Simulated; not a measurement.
# Ca3AsO, PBE: a self-consistent calculation at fixed positions

Program: an electronic-structure code (development build), plane waves with its own PAW datasets. The cell is a known structure type with other elements put in, at an estimated volume. It was generated, and needn't be a real material.

## Input

Lengths are in Å, energies in eV and positions fractional. Keys for the starting density, mixing and convergence are left out.

```yaml
crystal:
  lattice:
    - [4.804888, 0.0, 0.0]
    - [0.0, 4.804888, 0.0]
    - [0.0, 0.0, 4.804888]
  atoms:
    - { symbol: Ca, position: [0.5, 0.0, 0.0] }
    - { symbol: Ca, position: [0.0, 0.5, 0.0] }
    - { symbol: Ca, position: [0.0, 0.0, 0.5] }
    - { symbol: As, position: [0.5, 0.5, 0.5] }
    - { symbol: O, position: [0.0, 0.0, 0.0] }
kpoints:
  mp_grid: { grid: [4, 4, 4], shift: [0.5, 0.5, 0.5] }
magnetization:
  spin_polarized: false
scf:
  occupations: { method: fermi_dirac }
  lower_state_search: "off"
hamiltonian:
  pseudopotentials: { kind: paw }
  xc: pbe
basis:
  ecutwfc: 420
```

## Result

- Free energy: -10879.6044 eV per cell, -2175.9209 eV per atom (its zero depends on the PAW datasets)
- Energy extrapolated to zero smearing: -10879.5545 eV per cell
- Valence electrons: 51
- k-points at the start of the run: 4
- Spin: not polarised

Electrons near each atom are the smooth valence density's integral over a sphere (radii in Å: Ca 1.40, As 1.40, O 0.95). The spheres may overlap, only waves up to 11 Å⁻¹ are summed, and the values aren't ionic charges.

| Atom | Electrons |
|---|---|
| Ca 1 | 8.52 |
| Ca 2 | 8.52 |
| Ca 3 | 8.52 |
| As 4 | 13.93 |
| O 5 | 5.65 |

Long-wave Fourier components of the smooth valence density, as its integral over the cell times exp(-iG·r), in electrons:

| h k l | d, Å | Re | Im |
|---|---|---|---|
| 0 0 1 | 4.805 | 0.27 | 0.00 |
| 0 1 0 | 4.805 | 0.27 | 0.00 |
| 1 0 0 | 4.805 | 0.27 | 0.00 |
| 0 1 1 | 3.398 | 9.59 | 0.00 |
| 0 1 -1 | 3.398 | 9.59 | 0.00 |
| 1 0 1 | 3.398 | 9.59 | 0.00 |
| 1 0 -1 | 3.398 | 9.59 | 0.00 |
| 1 1 0 | 3.398 | 9.59 | 0.00 |
| 1 -1 0 | 3.398 | 9.59 | 0.00 |
| 1 1 1 | 2.774 | -20.9 | 0.00 |
| 1 1 -1 | 2.774 | -20.9 | 0.00 |
| 1 -1 1 | 2.774 | -20.9 | 0.00 |
| 1 -1 -1 | 2.774 | -20.9 | 0.00 |
| 0 0 2 | 2.402 | 26.0 | 0.00 |

This state isn't known to be the ground state.
